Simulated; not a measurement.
# Lu2Cr2O8, a composed functional: a self-consistent calculation at fixed positions

Program: an electronic-structure code (development build), plane waves with its own PAW datasets. The cell matches entry 1008142 of the Crystallography Open Database, at 1.013 times its volume per atom.

## Input

Lengths are in Å, energies in eV and positions fractional. Keys for the starting density, mixing and convergence are left out.

```yaml
crystal:
  lattice:
    - [-3.528851, 3.528851, 3.113544]
    - [3.528851, -3.528851, 3.113544]
    - [3.528851, 3.528851, -3.113544]
  atoms:
    - { symbol: Lu, position: [0.0, 0.0, 0.0] }
    - { symbol: Lu, position: [0.75, 0.25, 0.5] }
    - { symbol: Cr, position: [0.5, 0.5, 0.0] }
    - { symbol: Cr, position: [0.25, 0.75, 0.5] }
    - { symbol: O, position: [0.514, 0.332, 0.182] }
    - { symbol: O, position: [0.082, 0.4, 0.318] }
    - { symbol: O, position: [0.15, 0.332, 0.818] }
    - { symbol: O, position: [0.082, 0.764, 0.682] }
    - { symbol: O, position: [0.236, 0.918, 0.318] }
    - { symbol: O, position: [0.668, 0.486, 0.818] }
    - { symbol: O, position: [0.6, 0.918, 0.682] }
    - { symbol: O, position: [0.668, 0.85, 0.182] }
kpoints:
  mp_grid: { grid: [4, 4, 4], shift: [0.5, 0.5, 0.5] }
magnetization:
  spin_polarized: false
scf:
  occupations: { method: fermi_dirac }
  lower_state_search: "off"
hamiltonian:
  pseudopotentials: { kind: paw }
  xc:
    exchange: { pbe: { weight: 1.0, kappa: 0.92, mu: 0.1114 } }
    correlation: { pbe: { weight: 1.0, beta: 0.0515 } }
basis:
  ecutwfc: 420
```

## Result

- Free energy: -40355.7145 eV per cell, -3362.9762 eV per atom (its zero depends on the PAW datasets)
- Energy extrapolated to zero smearing: -40355.5669 eV per cell
- Valence electrons: 126
- k-points at the start of the run: 11
- Spin: not polarised

Electrons near each atom are the smooth valence density's integral over a sphere (radii in Å: Lu 1.40, Cr 1.40, O 0.95). The spheres may overlap, only waves up to 11 Å⁻¹ are summed, and the values aren't ionic charges.

| Atom | Electrons |
|---|---|
| Lu 1 | 22.88 |
| Lu 2 | 22.88 |
| Cr 3 | 16.78 |
| Cr 4 | 16.78 |
| O 5 | 5.74 |
| O 6 | 5.74 |
| O 7 | 5.74 |
| O 8 | 5.74 |
| O 9 | 5.74 |
| O 10 | 5.74 |
| O 11 | 5.74 |
| O 12 | 5.74 |

Long-wave Fourier components of the smooth valence density, as its integral over the cell times exp(-iG·r), in electrons:

| h k l | d, Å | Re | Im |
|---|---|---|---|
| 0 1 -1 | 4.669 | 7.32 | 7.32 |
| 1 0 0 | 4.669 | 7.32 | 7.32 |
| 0 1 0 | 4.669 | 7.32 | -7.32 |
| 1 0 -1 | 4.669 | 7.32 | -7.32 |
| 1 -1 1 | 3.529 | 64.1 | 0.00 |
| 1 -1 -1 | 3.529 | 64.1 | 0.00 |
| 0 1 -2 | 2.815 | 0.78 | -0.78 |
| 1 0 1 | 2.815 | 0.78 | -0.78 |
| 1 0 -2 | 2.815 | 0.78 | 0.78 |
| 2 -1 0 | 2.815 | 0.78 | -0.78 |
| 0 1 1 | 2.815 | 0.78 | 0.78 |
| 1 -2 0 | 2.815 | 0.78 | -0.78 |
| 1 -2 1 | 2.815 | 0.78 | 0.78 |
| 2 -1 -1 | 2.815 | 0.78 | 0.78 |

This state isn't known to be the ground state.
